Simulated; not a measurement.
# Ga11N12, PBE: a self-consistent calculation at fixed positions

Program: an electronic-structure code (development build), plane waves with its own PAW datasets. The cell is a crystal's, with a point defect. It was generated, and needn't be a real material.

## Input

Lengths are in Å, energies in eV and positions fractional. Keys for the starting density, mixing and convergence are left out.

```yaml
crystal:
  lattice:
    - [0.0, 4.46636198, 4.46636198]
    - [4.46636198, 0.0, 4.46636198]
    - [6.69954297, 6.69954297, 0.0]
  atoms:
    - { symbol: Ga, position: [0.0, 0.0, 0.333333333] }
    - { symbol: Ga, position: [0.0, 0.0, 0.666666667] }
    - { symbol: Ga, position: [0.0, 0.5, 0.0] }
    - { symbol: Ga, position: [0.0, 0.5, 0.333333333] }
    - { symbol: Ga, position: [0.0, 0.5, 0.666666667] }
    - { symbol: Ga, position: [0.5, 0.0, 0.0] }
    - { symbol: Ga, position: [0.5, 0.0, 0.333333333] }
    - { symbol: Ga, position: [0.5, 0.0, 0.666666667] }
    - { symbol: Ga, position: [0.5, 0.5, 0.0] }
    - { symbol: Ga, position: [0.5, 0.5, 0.333333333] }
    - { symbol: Ga, position: [0.5, 0.5, 0.666666667] }
    - { symbol: "N", position: [0.125, 0.125, 0.083333333], spin: 0.5 }
    - { symbol: "N", position: [0.125, 0.125, 0.416666667] }
    - { symbol: "N", position: [0.125, 0.125, 0.75], spin: 0.5 }
    - { symbol: "N", position: [0.125, 0.625, 0.083333333], spin: 0.5 }
    - { symbol: "N", position: [0.125, 0.625, 0.416666667] }
    - { symbol: "N", position: [0.125, 0.625, 0.75] }
    - { symbol: "N", position: [0.625, 0.125, 0.083333333], spin: 0.5 }
    - { symbol: "N", position: [0.625, 0.125, 0.416666667] }
    - { symbol: "N", position: [0.625, 0.125, 0.75] }
    - { symbol: "N", position: [0.625, 0.625, 0.083333333] }
    - { symbol: "N", position: [0.625, 0.625, 0.416666667] }
    - { symbol: "N", position: [0.625, 0.625, 0.75] }
kpoints:
  mp_grid: { grid: [4, 4, 3], shift: [0.5, 0.5, 0.0] }
magnetization:
  spin_polarized: true
scf:
  occupations: { method: fermi_dirac, width: 0.0429 }
hamiltonian:
  pseudopotentials: { kind: paw }
  xc: pbe
basis:
  ecutwfc: 420
total_charge: -1
```

## Result

- Free energy: -46215.0877 eV per cell, -2009.3516 eV per atom (its zero depends on the PAW datasets)
- Energy extrapolated to zero smearing: -46215.0829 eV per cell
- Valence electrons: 204
- k-points at the start of the run: 16
- Spin: collinear

Electrons near each atom are the smooth valence density's integral over a sphere (radii in Å: Ga 1.40, N 1.02). The spheres may overlap, only waves up to 11 Å⁻¹ are summed, and the values aren't ionic charges. The spin moments are the program's own, from other spheres that don't overlap.

| Atom | Electrons | Spin moment, μB |
|---|---|---|
| Ga 1 | 13.14 | 0.00 |
| Ga 2 | 13.16 | 0.00 |
| Ga 3 | 13.14 | 0.00 |
| Ga 4 | 13.14 | 0.00 |
| Ga 5 | 13.15 | 0.00 |
| Ga 6 | 13.14 | 0.00 |
| Ga 7 | 13.14 | 0.00 |
| Ga 8 | 13.15 | 0.00 |
| Ga 9 | 13.12 | 0.00 |
| Ga 10 | 13.16 | 0.00 |
| Ga 11 | 13.17 | 0.00 |
| N 12 | 4.83 | 0.40 |
| N 13 | 5.05 | 0.05 |
| N 14 | 4.85 | 0.29 |
| N 15 | 4.83 | 0.39 |
| N 16 | 5.05 | 0.02 |
| N 17 | 5.05 | 0.00 |
| N 18 | 4.83 | 0.39 |
| N 19 | 5.05 | 0.02 |
| N 20 | 5.05 | 0.00 |
| N 21 | 5.05 | 0.00 |
| N 22 | 5.05 | 0.00 |
| N 23 | 5.05 | 0.00 |

Long-wave Fourier components of the smooth valence density, as its integral over the cell times exp(-iG·r), in electrons:

| h k l | d, Å | Re | Im |
|---|---|---|---|
| 0 0 1 | 7.736 | -11.9 | 0.03 |
| 1 1 1 | 5.470 | -11.2 | 0.01 |
| 1 0 0 | 5.157 | -11.0 | -0.03 |
| 0 1 0 | 5.157 | -11.0 | -0.03 |
| 0 1 1 | 5.157 | -11.0 | 0.02 |
| 1 0 1 | 5.157 | -11.0 | 0.02 |
| 1 1 0 | 4.466 | -10.6 | -0.03 |
| 1 1 2 | 4.466 | -10.6 | 0.04 |
| 0 0 2 | 3.868 | -10.1 | -0.02 |
| 1 0 -1 | 3.752 | -9.97 | -0.01 |
| 0 1 2 | 3.752 | -9.96 | 0.04 |
| 0 1 -1 | 3.752 | -9.97 | -0.01 |
| 1 0 2 | 3.752 | -9.96 | 0.04 |
| 1 1 3 | 3.158 | -9.23 | 0.02 |

This state isn't known to be the ground state.
